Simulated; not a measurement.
# YSb6Ba2Ti, r2SCANh: a self-consistent calculation at fixed positions

Program: an electronic-structure code (development build), plane waves with its own PAW datasets. The cell is a known structure type with other elements put in, then strained and with its atoms displaced. It was generated, and needn't be a real material.

## Input

Lengths are in Å, energies in eV and positions fractional. Keys for the starting density, mixing and convergence are left out.

```yaml
crystal:
  lattice:
    - [0.000134, 5.031744, 5.030103]
    - [5.030626, 0.001184, 5.029053]
    - [5.031415, 5.031483, 0.000395]
  atoms:
    - { symbol: "Y", position: [0.025717, 0.989267, 0.0033] }
    - { symbol: Sb, position: [0.720422, 0.272173, 0.239353] }
    - { symbol: Sb, position: [0.265793, 0.69621, 0.287341] }
    - { symbol: Sb, position: [0.272959, 0.701732, 0.744519] }
    - { symbol: Sb, position: [0.74652, 0.258388, 0.728819] }
    - { symbol: Sb, position: [0.277348, 0.26835, 0.704664] }
    - { symbol: Sb, position: [0.757757, 0.700981, 0.245909] }
    - { symbol: Ba, position: [0.240343, 0.22931, 0.259507] }
    - { symbol: Ba, position: [0.730869, 0.728571, 0.751896] }
    - { symbol: Ti, position: [0.523987, 0.485709, 0.482522] }
kpoints:
  mp_grid: { grid: [2, 2, 2], shift: [0, 0, 0] }
magnetization:
  spin_polarized: false
scf:
  occupations: { method: fermi_dirac }
hamiltonian:
  pseudopotentials: { kind: paw }
  xc: r2scanh
basis:
  ecutwfc: 500
```

## Result

The hybrid ran on the mesh above. Its free energy and density were then corrected to a 3×3×3 mesh, by adding the change that an r2SCAN run showed between the two meshes.

- Free energy: -57286.4474 eV per cell, -5728.6447 eV per atom (its zero depends on the PAW datasets)
- Valence electrons: 133
- k-points at the start of the run: 8
- Spin: not polarised

Electrons near each atom are the smooth valence density's integral over a sphere (radii in Å: Y 1.40, Sb 1.40, Ba 1.40, Ti 1.40). The spheres may overlap, only waves up to 11 Å⁻¹ are summed, and the values aren't ionic charges.

| Atom | Electrons |
|---|---|
| Y 1 | 9.42 |
| Sb 2 | 13.48 |
| Sb 3 | 13.49 |
| Sb 4 | 13.35 |
| Sb 5 | 13.38 |
| Sb 6 | 13.43 |
| Sb 7 | 13.44 |
| Ba 8 | 7.39 |
| Ba 9 | 7.40 |
| Ti 10 | 12.52 |

Long-wave Fourier components of the smooth valence density, as its integral over the cell times exp(-iG·r), in electrons:

| h k l | d, Å | Re | Im |
|---|---|---|---|
| 1 1 1 | 5.809 | -6.68 | -2.08 |
| 1 0 0 | 5.809 | -9.26 | 0.28 |
| 0 0 1 | 5.809 | -9.34 | -1.56 |
| 0 1 0 | 5.808 | -17.3 | -2.01 |
| 1 0 1 | 5.031 | 29.7 | 2.25 |
| 0 1 1 | 5.031 | 29.2 | 6.22 |
| 1 1 0 | 5.029 | 30.2 | 1.01 |
| 1 1 2 | 3.558 | 3.17 | 3.56 |
| 2 1 1 | 3.557 | 2.82 | 2.40 |
| 1 -1 0 | 3.557 | 4.77 | -3.21 |
| 1 0 -1 | 3.557 | 4.09 | 4.12 |
| 1 2 1 | 3.557 | 5.21 | -1.48 |
| 0 1 -1 | 3.556 | 5.57 | 0.00 |
| 2 1 2 | 3.034 | 3.15 | -1.68 |

This state isn't known to be the ground state.
